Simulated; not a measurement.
# Pb2Eu2Sn, PBE +U: a self-consistent calculation at fixed positions

Program: an electronic-structure code (development build), plane waves with its own PAW datasets. The cell is a crystal's, with a point defect. It was generated, and needn't be a real material.

## Input

Lengths are in Å, energies in eV and positions fractional. Keys for the starting density, mixing and convergence are left out.

```yaml
crystal:
  lattice:
    - [7.202179, -0.036993, 0.122823]
    - [-0.036993, 7.249689, -0.033783]
    - [0.099742, -0.027434, 5.856844]
  atoms:
    - { symbol: Pb, position: [0.481752, 0.477831, 0.999771], spin: 0.0 }
    - { symbol: Pb, position: [0.001338, 0.024127, 0.990184], spin: 0.0 }
    - { symbol: Eu, position: [0.998942, 0.494373, 0.493755], spin: 7.0 }
    - { symbol: Eu, position: [0.485223, 0.018437, 0.472469], spin: 7.0 }
    - { symbol: Sn, position: [0.659041, 0.176608, 0.026305], spin: 0.0 }
kpoints:
  mp_grid: { grid: [3, 3, 3], shift: [0.0, 0.5, 0.0] }
magnetization:
  spin_polarized: true
scf:
  occupations: { method: methfessel_paxton, width: 0.0879 }
  lower_state_search: "off"
hamiltonian:
  pseudopotentials: { kind: paw }
  xc: pbe
  hubbard:
    projectors: all-electron-ortho-atomic
    sites: [{ species: Eu, l: f, u_eff: 4.62 }]
basis:
  ecutwfc: 420
```

## Result

- Free energy: -47367.3445 eV per cell, -9473.4689 eV per atom (its zero depends on the PAW datasets)
- Energy extrapolated to zero smearing: -47367.3440 eV per cell
- Valence electrons: 76
- k-points at the start of the run: 14
- Spin: collinear
- Total spin moment of the cell: about 14.8 μB

Electrons near each atom are the smooth valence density's integral over a sphere (radii in Å: Pb 1.40, Eu 1.40, Sn 1.40). The spheres may overlap, only waves up to 11 Å⁻¹ are summed, and the values aren't ionic charges. The spin moments are the program's own, from other spheres that don't overlap.

| Atom | Electrons | Spin moment, μB |
|---|---|---|
| Pb 1 | 12.03 | 0.00 |
| Pb 2 | 11.96 | 0.01 |
| Eu 3 | 14.68 | 7.15 |
| Eu 4 | 14.75 | 6.98 |
| Sn 5 | 12.43 | 0.02 |

Long-wave Fourier components of the smooth valence density, as its integral over the cell times exp(-iG·r), in electrons:

| h k l | d, Å | Re | Im |
|---|---|---|---|
| 0 1 0 | 7.249 | 5.54 | -17.2 |
| 1 0 0 | 7.199 | -6.70 | 7.77 |
| 0 0 1 | 5.854 | 7.27 | -4.23 |
| 1 -1 0 | 5.134 | -15.8 | -2.32 |
| 1 1 0 | 5.083 | 0.67 | 10.6 |
| 1 0 1 | 4.619 | -4.65 | 12.1 |
| 0 1 -1 | 4.575 | 6.71 | -8.69 |
| 0 1 1 | 4.534 | 3.10 | -12.4 |
| 1 0 -1 | 4.468 | -7.18 | 5.39 |
| 1 -1 1 | 3.920 | 31.2 | 6.79 |
| 1 1 1 | 3.872 | 47.8 | 11.6 |
| 1 1 -1 | 3.805 | 44.1 | 7.09 |
| 1 -1 -1 | 3.802 | 31.9 | -2.52 |
| 0 2 0 | 3.625 | 33.4 | -9.56 |

This state isn't known to be the ground state.
